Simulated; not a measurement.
# TaBi2Te4, PBE: a self-consistent calculation at fixed positions

Program: an electronic-structure code (development build), plane waves with its own PAW datasets. The cell is a known structure type with other elements put in, then strained and with its atoms displaced. It was generated, and needn't be a real material.

## Input

Lengths are in Å, energies in eV and positions fractional. Keys for the starting density, mixing and convergence are left out.

```yaml
crystal:
  lattice:
    - [2.240167, 3.857049, -0.073776]
    - [-2.185732, 3.825621, -0.156168]
    - [0.241116, -2.978638, 13.774528]
  atoms:
    - { symbol: Ta, position: [0.932077, 0.043602, 0.020517] }
    - { symbol: Bi, position: [0.466823, 0.37198, 0.28403] }
    - { symbol: Bi, position: [0.486158, 0.583483, 0.72964] }
    - { symbol: Te, position: [0.246039, 0.120201, 0.39995] }
    - { symbol: Te, position: [0.856783, 0.000914, 0.631292] }
    - { symbol: Te, position: [0.298522, 0.357324, 0.878441] }
    - { symbol: Te, position: [0.626976, 0.718254, 0.099099] }
kpoints:
  mp_grid: { grid: [5, 5, 2], shift: [0.0, 0.5, 0.0] }
magnetization:
  spin_polarized: false
scf:
  occupations: { method: fermi_dirac }
  lower_state_search: "off"
hamiltonian:
  pseudopotentials: { kind: paw }
  xc: pbe
basis:
  ecutwfc: 420
```

## Result

- Free energy: -62642.5694 eV per cell, -8948.9385 eV per atom (its zero depends on the PAW datasets)
- Energy extrapolated to zero smearing: -62642.4638 eV per cell
- Valence electrons: 107
- k-points at the start of the run: 26
- Spin: not polarised

Electrons near each atom are the smooth valence density's integral over a sphere (radii in Å: Ta 1.40, Bi 1.40, Te 1.40). The spheres may overlap, only waves up to 11 Å⁻¹ are summed, and the values aren't ionic charges.

| Atom | Electrons |
|---|---|
| Ta 1 | 10.98 |
| Bi 2 | 12.76 |
| Bi 3 | 12.98 |
| Te 4 | 14.08 |
| Te 5 | 14.29 |
| Te 6 | 14.09 |
| Te 7 | 14.25 |

Long-wave Fourier components of the smooth valence density, as its integral over the cell times exp(-iG·r), in electrons:

| h k l | d, Å | Re | Im |
|---|---|---|---|
| 0 0 1 | 13.672 | 8.21 | 2.58 |
| 0 0 2 | 6.836 | -5.06 | -0.69 |
| 0 0 3 | 4.557 | 21.0 | -11.5 |
| 1 0 0 | 3.842 | -15.7 | -4.48 |
| 1 1 -1 | 3.841 | 8.39 | -11.6 |
| 1 0 -1 | 3.790 | -1.44 | -0.16 |
| 0 1 -1 | 3.785 | -6.73 | 10.3 |
| 0 1 0 | 3.768 | 2.93 | -9.82 |
| 1 1 0 | 3.730 | 8.87 | 5.67 |
| 1 1 -2 | 3.666 | -4.85 | 8.23 |
| 1 0 1 | 3.615 | -4.79 | 11.2 |
| 0 1 -2 | 3.538 | -7.29 | 10.8 |
| 0 1 1 | 3.497 | -14.1 | 4.51 |
| 1 0 -2 | 3.488 | -16.4 | 9.31 |

This state isn't known to be the ground state.
